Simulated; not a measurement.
# ORb2I6, PBE: a self-consistent calculation at fixed positions

Program: an electronic-structure code (development build), plane waves with its own PAW datasets. The cell is a known structure type with other elements put in, then strained and with its atoms displaced. It was generated, and needn't be a real material.

## Input

Lengths are in Å, energies in eV and positions fractional. Keys for the starting density, mixing and convergence are left out.

```yaml
crystal:
  lattice:
    - [-0.06303, 5.814419, 5.801654]
    - [5.510293, 0.103222, 5.635402]
    - [5.621508, 5.759381, -0.007992]
  atoms:
    - { symbol: O, position: [0.994255, 0.004209, 0.00073] }
    - { symbol: Rb, position: [0.242639, 0.245364, 0.256774] }
    - { symbol: Rb, position: [0.740785, 0.752246, 0.738806] }
    - { symbol: I, position: [0.754256, 0.250163, 0.248187] }
    - { symbol: I, position: [0.227918, 0.755823, 0.257918] }
    - { symbol: I, position: [0.244663, 0.764968, 0.754053] }
    - { symbol: I, position: [0.75756, 0.247593, 0.744968] }
    - { symbol: I, position: [0.25086, 0.239489, 0.754231] }
    - { symbol: I, position: [0.762439, 0.751514, 0.23927] }
kpoints:
  mp_grid: { grid: [3, 3, 3], shift: [0.0, 0.0, 0.5] }
magnetization:
  spin_polarized: false
scf:
  occupations: { method: fermi_dirac }
  lower_state_search: "off"
hamiltonian:
  pseudopotentials: { kind: paw }
  xc: pbe
basis:
  ecutwfc: 420
```

## Result

- Free energy: -52180.0560 eV per cell, -5797.7840 eV per atom (its zero depends on the PAW datasets)
- Energy extrapolated to zero smearing: -52179.9242 eV per cell
- Valence electrons: 126
- k-points at the start of the run: 14
- Spin: not polarised

Electrons near each atom are the smooth valence density's integral over a sphere (radii in Å: O 0.95, Rb 1.40, I 1.40). The spheres may overlap, only waves up to 11 Å⁻¹ are summed, and the values aren't ionic charges.

| Atom | Electrons |
|---|---|
| O 1 | 5.21 |
| Rb 2 | 7.43 |
| Rb 3 | 7.44 |
| I 4 | 14.94 |
| I 5 | 14.95 |
| I 6 | 14.94 |
| I 7 | 14.95 |
| I 8 | 14.95 |
| I 9 | 14.95 |

Long-wave Fourier components of the smooth valence density, as its integral over the cell times exp(-iG·r), in electrons:

| h k l | d, Å | Re | Im |
|---|---|---|---|
| 1 0 0 | 6.671 | 10.4 | 0.28 |
| 0 0 1 | 6.589 | 5.54 | 0.00 |
| 1 1 1 | 6.572 | 8.88 | 0.03 |
| 0 1 0 | 6.417 | 9.20 | -0.20 |
| 1 0 1 | 5.734 | 20.6 | -2.52 |
| 1 1 0 | 5.719 | 20.5 | -0.65 |
| 0 1 1 | 5.595 | 20.5 | 1.93 |
| 2 1 1 | 4.106 | -8.75 | -0.47 |
| 1 0 -1 | 4.063 | -8.97 | 3.28 |
| 1 1 2 | 4.023 | -8.88 | 2.68 |
| 0 1 -1 | 3.994 | -8.86 | -1.34 |
| 1 -1 0 | 3.986 | -8.59 | -3.55 |
| 1 2 1 | 3.939 | -8.58 | 2.70 |
| 2 1 0 | 3.496 | 6.04 | 0.62 |

This state isn't known to be the ground state.
